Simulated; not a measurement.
# LuB2, r2SCAN: a self-consistent calculation at fixed positions

Program: an electronic-structure code (development build), plane waves with its own PAW datasets. The cell is a known structure type with other elements put in, at an estimated volume. It was generated, and needn't be a real material.

## Input

Lengths are in Å, energies in eV and positions fractional. Keys for the starting density, mixing and convergence are left out.

```yaml
crystal:
  lattice:
    - [1.603825, 2.777902, 0.0]
    - [-1.603825, 2.777902, 0.0]
    - [0.0, 0.0, 3.739007]
  atoms:
    - { symbol: Lu, position: [0.0, 0.0, 0.0] }
    - { symbol: B, position: [0.3333, 0.3334, 0.5] }
    - { symbol: B, position: [0.6666, 0.6667, 0.5] }
kpoints:
  mp_grid: { grid: [6, 6, 5], shift: [0.0, 0.0, 0.5] }
magnetization:
  spin_polarized: false
scf:
  occupations: { method: gaussian, width: 0.0101 }
  lower_state_search: "off"
hamiltonian:
  pseudopotentials: { kind: paw }
  xc: r2scan
basis:
  ecutwfc: 500
```

## Result

- Free energy: -15059.1360 eV per cell, -5019.7120 eV per atom (its zero depends on the PAW datasets)
- Energy extrapolated to zero smearing: -15059.1359 eV per cell
- Valence electrons: 31
- k-points at the start of the run: 39
- Spin: not polarised

Electrons near each atom are the smooth valence density's integral over a sphere (radii in Å: Lu 1.40, B 1.15). The spheres may overlap, only waves up to 11 Å⁻¹ are summed, and the values aren't ionic charges.

| Atom | Electrons |
|---|---|
| Lu 1 | 23.21 |
| B 2 | 3.10 |
| B 3 | 3.10 |

Long-wave Fourier components of the smooth valence density, as its integral over the cell times exp(-iG·r), in electrons:

| h k l | d, Å | Re | Im |
|---|---|---|---|
| 0 0 1 | 3.739 | 15.6 | 0.00 |
| 1 0 0 | 2.778 | 15.1 | 0.00 |
| 0 1 0 | 2.778 | 15.1 | 0.00 |
| 1 1 0 | 2.778 | 15.1 | 0.00 |
| 1 0 1 | 2.230 | 14.7 | 0.00 |
| 1 0 -1 | 2.230 | 14.7 | 0.00 |
| 0 1 1 | 2.230 | 14.7 | 0.00 |
| 0 1 -1 | 2.230 | 14.7 | 0.00 |
| 1 1 1 | 2.230 | 14.7 | 0.00 |
| 1 1 -1 | 2.230 | 14.7 | 0.00 |
| 0 0 2 | 1.869 | 12.3 | 0.00 |
| 1 -1 0 | 1.604 | 9.65 | 0.00 |
| 2 1 0 | 1.604 | 9.65 | 0.00 |
| 1 2 0 | 1.604 | 9.65 | 0.00 |

This state isn't known to be the ground state.
